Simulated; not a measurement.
# SiCs2F6, PBE: a self-consistent calculation at fixed positions

Program: an electronic-structure code (development build), plane waves with its own PAW datasets. The cell matches entry 1010285 of the Crystallography Open Database, at 1.036 times its volume per atom.

## Input

Lengths are in Å, energies in eV and positions fractional. Keys for the starting density, mixing and convergence are left out.

```yaml
crystal:
  lattice:
    - [0.0, 4.498483, 4.498483]
    - [4.498483, 0.0, 4.498483]
    - [4.498483, 4.498483, 0.0]
  atoms:
    - { symbol: Si, position: [0.0, 0.0, 0.0] }
    - { symbol: Cs, position: [0.25, 0.25, 0.25] }
    - { symbol: Cs, position: [0.75, 0.75, 0.75] }
    - { symbol: F, position: [0.79, 0.21, 0.21] }
    - { symbol: F, position: [0.21, 0.79, 0.21] }
    - { symbol: F, position: [0.21, 0.79, 0.79] }
    - { symbol: F, position: [0.79, 0.21, 0.79] }
    - { symbol: F, position: [0.21, 0.21, 0.79] }
    - { symbol: F, position: [0.79, 0.79, 0.21] }
kpoints:
  mp_grid: { grid: [4, 4, 4], shift: [0.0, 0.0, 0.0] }
magnetization:
  spin_polarized: false
scf:
  occupations: { method: fermi_dirac }
  lower_state_search: "off"
hamiltonian:
  pseudopotentials: { kind: paw }
  xc: pbe
basis:
  ecutwfc: 420
```

## Result

- Free energy: -16837.6813 eV per cell, -1870.8535 eV per atom (its zero depends on the PAW datasets)
- Energy extrapolated to zero smearing: -16837.6813 eV per cell
- Valence electrons: 64
- k-points at the start of the run: 8
- Spin: not polarised

Electrons near each atom are the smooth valence density's integral over a sphere (radii in Å: Si 1.40, Cs 1.40, F 0.96). The spheres may overlap, only waves up to 11 Å⁻¹ are summed, and the values aren't ionic charges.

| Atom | Electrons |
|---|---|
| Si 1 | 4.44 |
| Cs 2 | 6.70 |
| Cs 3 | 6.70 |
| F 4 | 6.68 |
| F 5 | 6.68 |
| F 6 | 6.68 |
| F 7 | 6.68 |
| F 8 | 6.68 |
| F 9 | 6.68 |

Long-wave Fourier components of the smooth valence density, as its integral over the cell times exp(-iG·r), in electrons:

| h k l | d, Å | Re | Im |
|---|---|---|---|
| 0 0 1 | 5.194 | 11.9 | 0.00 |
| 0 1 0 | 5.194 | 11.9 | 0.00 |
| 1 0 0 | 5.194 | 11.9 | 0.00 |
| 1 1 1 | 5.194 | 11.9 | 0.00 |
| 0 1 1 | 4.498 | 5.53 | 0.00 |
| 1 0 1 | 4.498 | 5.53 | 0.00 |
| 1 1 0 | 4.498 | 5.53 | 0.00 |
| 1 2 1 | 3.181 | -0.86 | 0.00 |
| 2 1 1 | 3.181 | -0.86 | 0.00 |
| 0 1 -1 | 3.181 | -0.86 | 0.00 |
| 1 0 -1 | 3.181 | -0.86 | 0.00 |
| 1 1 2 | 3.181 | -0.86 | 0.00 |
| 1 -1 0 | 3.181 | -0.86 | 0.00 |
| 0 1 2 | 2.713 | -1.42 | 0.00 |

This state isn't known to be the ground state.
